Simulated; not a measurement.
# AlO2Cu, HSE06: a self-consistent calculation at fixed positions

Program: an electronic-structure code (development build), plane waves with its own PAW datasets. The cell is strained, with displaced atoms. It was generated, and needn't be a real material.

## Input

Lengths are in Å, energies in eV and positions fractional. Keys for the starting density, mixing and convergence are left out.

```yaml
crystal:
  lattice:
    - [0.028164, -1.501007, 2.441263]
    - [0.657657, -1.304883, -2.421743]
    - [5.248736, 1.326929, 2.502692]
  atoms:
    - { symbol: Al, position: [0.571787, 0.52295, 0.501141] }
    - { symbol: O, position: [0.913527, 0.153938, 0.368817] }
    - { symbol: O, position: [0.09572, 0.862696, 0.606069] }
    - { symbol: Cu, position: [0.97072, 0.011919, 0.000291], spin: 1.0 }
kpoints:
  mp_grid: { grid: [4, 5, 2], shift: [0, 0, 0] }
magnetization:
  spin_polarized: true
scf:
  occupations: { method: fermi_dirac }
hamiltonian:
  pseudopotentials: { kind: paw }
  xc: hse06
basis:
  ecutwfc: 420
```

## Result

The hybrid ran on the mesh above. Its free energy and density were then corrected to a 7×7×3 mesh, by adding the change that a PBE run showed between the two meshes.

- Free energy: -8296.1876 eV per cell, -2074.0469 eV per atom (its zero depends on the PAW datasets)
- Valence electrons: 34
- k-points at the start of the run: 22
- Spin: collinear, with every site's spin moment under 0.01 μB

Electrons near each atom are the smooth valence density's integral over a sphere (radii in Å: Al 1.40, O 0.95, Cu 1.40). The spheres may overlap, only waves up to 11 Å⁻¹ are summed, and the values aren't ionic charges.

| Atom | Electrons |
|---|---|
| Al 1 | 6.02 |
| O 2 | 5.97 |
| O 3 | 6.04 |
| Cu 4 | 18.21 |

Long-wave Fourier components of the smooth valence density, as the integral over the cell of the density times exp(-iG·r), in electrons:

| h k l | d, Å | Re | Im |
|---|---|---|---|
| 0 0 1 | 5.700 | 7.32 | -0.69 |
| 0 0 2 | 2.850 | 15.4 | 0.04 |
| 1 0 0 | 2.478 | 19.6 | 2.33 |
| 0 1 0 | 2.441 | 17.7 | -1.18 |
| 1 -1 1 | 2.435 | 17.3 | 3.91 |
| 1 0 1 | 2.406 | 11.0 | 2.21 |
| 0 1 -1 | 2.387 | 13.7 | -1.09 |
| 1 -1 0 | 2.345 | 13.1 | 3.21 |
| 1 0 -1 | 2.159 | 5.22 | 2.89 |
| 1 -1 2 | 2.147 | 5.10 | 1.79 |
| 0 1 1 | 2.123 | 5.34 | -1.11 |
| 1 0 2 | 2.024 | 8.53 | 1.66 |
| 0 1 -2 | 2.021 | 7.02 | 0.17 |
| 1 -1 -1 | 1.974 | 6.57 | 3.19 |

This state isn't known to be the ground state.
